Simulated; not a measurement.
# VPt3, a composed functional: a self-consistent calculation at fixed positions

Program: an electronic-structure code (development build), plane waves with its own PAW datasets. The cell is strained, with displaced atoms. It was generated, and needn't be a real material.

## Input

Lengths are in Å, energies in eV and positions fractional. Keys for the starting density, mixing and convergence are left out.

```yaml
crystal:
  lattice:
    - [3.681592, 0.055346, 0.015167]
    - [0.055346, 3.976826, 0.044125]
    - [0.015167, 0.044125, 3.747446]
  atoms:
    - { symbol: V, position: [0.002037, 0.008737, 0.010026] }
    - { symbol: Pt, position: [0.005574, 0.535711, 0.539497] }
    - { symbol: Pt, position: [0.4944, 0.033253, 0.500275] }
    - { symbol: Pt, position: [0.469266, 0.536713, 0.993203] }
kpoints:
  mp_grid: { grid: [4, 3, 3], shift: [0, 0, 0] }
magnetization:
  spin_polarized: false
scf:
  occupations: { method: fermi_dirac }
hamiltonian:
  pseudopotentials: { kind: paw }
  xc:
    exchange: hjs_pbesol
    correlation: pbesol
    exx: { coeff: 0.236, omega: 0.158 }
basis:
  ecutwfc: 420
```

## Result

The hybrid ran on the mesh above. Its free energy and density were then corrected to a 5×5×5 mesh, by adding the change that a PBEsol run showed between the two meshes.

- Free energy: -40151.4244 eV per cell, -10037.8561 eV per atom (its zero depends on the PAW datasets)
- Valence electrons: 67
- k-points at the start of the run: 19
- Spin: not polarised

Electrons near each atom are the smooth valence density's integral over a sphere (radii in Å: V 1.40, Pt 1.40). The spheres may overlap, only waves up to 11 Å⁻¹ are summed, and the values aren't ionic charges.

| Atom | Electrons |
|---|---|
| V 1 | 12.46 |
| Pt 2 | 17.49 |
| Pt 3 | 17.38 |
| Pt 4 | 17.48 |

Long-wave Fourier components of the smooth valence density, as its integral over the cell times exp(-iG·r), in electrons:

| h k l | d, Å | Re | Im |
|---|---|---|---|
| 0 1 0 | 3.975 | -3.15 | 2.74 |
| 0 0 1 | 3.747 | -3.01 | 3.14 |
| 1 0 0 | 3.680 | -3.08 | -3.47 |
| 0 1 1 | 2.758 | -3.00 | -1.49 |
| 1 1 0 | 2.740 | -1.77 | 3.38 |
| 0 1 -1 | 2.696 | -1.59 | 4.95 |
| 1 -1 0 | 2.663 | -2.53 | 0.11 |
| 1 0 1 | 2.636 | -1.45 | 0.19 |
| 1 0 -1 | 2.615 | -1.73 | -2.73 |
| 1 1 1 | 2.235 | 28.0 | -5.81 |
| 1 1 -1 | 2.190 | 28.2 | -1.96 |
| 1 -1 -1 | 2.180 | 26.7 | 8.25 |
| 1 -1 1 | 2.160 | 26.8 | 4.43 |
| 0 2 0 | 1.987 | 22.5 | -8.67 |

This state isn't known to be the ground state.
